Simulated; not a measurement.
# LiZr3N, r2SCAN: a self-consistent calculation at fixed positions

Program: an electronic-structure code (development build), plane waves with its own PAW datasets. The cell is a known structure type with other elements put in, at an estimated volume. It was generated, and needn't be a real material.

## Input

Lengths are in Å, energies in eV and positions fractional. Keys for the starting density, mixing and convergence are left out.

```yaml
crystal:
  lattice:
    - [4.083067, 0.0, 0.0]
    - [0.0, 4.083067, 0.0]
    - [0.0, 0.0, 4.083067]
  atoms:
    - { symbol: Li, position: [0.0, 0.0, 0.0] }
    - { symbol: Zr, position: [0.5, 0.5, 0.0] }
    - { symbol: Zr, position: [0.0, 0.5, 0.5] }
    - { symbol: Zr, position: [0.5, 0.0, 0.5] }
    - { symbol: "N", position: [0.5, 0.5, 0.5] }
kpoints:
  mp_grid: { grid: [5, 5, 5], shift: [0.5, 0.5, 0.5] }
magnetization:
  spin_polarized: false
scf:
  occupations: { method: fermi_dirac }
  lower_state_search: "off"
hamiltonian:
  pseudopotentials: { kind: paw }
  xc: r2scan
basis:
  ecutwfc: 500
```

## Result

- Free energy: -13175.1276 eV per cell, -2635.0255 eV per atom (its zero depends on the PAW datasets)
- Energy extrapolated to zero smearing: -13175.1018 eV per cell
- Valence electrons: 44
- k-points at the start of the run: 10
- Spin: not polarised

Electrons near each atom are the smooth valence density's integral over a sphere (radii in Å: Li 1.40, Zr 1.40, N 1.02). The spheres may overlap, only waves up to 11 Å⁻¹ are summed, and the values aren't ionic charges.

| Atom | Electrons |
|---|---|
| Li 1 | 3.38 |
| Zr 2 | 10.77 |
| Zr 3 | 10.77 |
| Zr 4 | 10.77 |
| N 5 | 5.58 |

Long-wave Fourier components of the smooth valence density, as its integral over the cell times exp(-iG·r), in electrons:

| h k l | d, Å | Re | Im |
|---|---|---|---|
| 0 0 1 | 4.083 | -9.74 | 0.00 |
| 0 1 0 | 4.083 | -9.74 | 0.00 |
| 1 0 0 | 4.083 | -9.74 | 0.00 |
| 0 1 1 | 2.887 | -0.40 | 0.00 |
| 0 1 -1 | 2.887 | -0.40 | 0.00 |
| 1 0 1 | 2.887 | -0.40 | 0.00 |
| 1 0 -1 | 2.887 | -0.40 | 0.00 |
| 1 1 0 | 2.887 | -0.40 | 0.00 |
| 1 -1 0 | 2.887 | -0.40 | 0.00 |
| 1 1 1 | 2.357 | 11.6 | 0.00 |
| 1 1 -1 | 2.357 | 11.6 | 0.00 |
| 1 -1 1 | 2.357 | 11.6 | 0.00 |
| 1 -1 -1 | 2.357 | 11.6 | 0.00 |
| 0 0 2 | 2.042 | 13.7 | 0.00 |

This state isn't known to be the ground state.
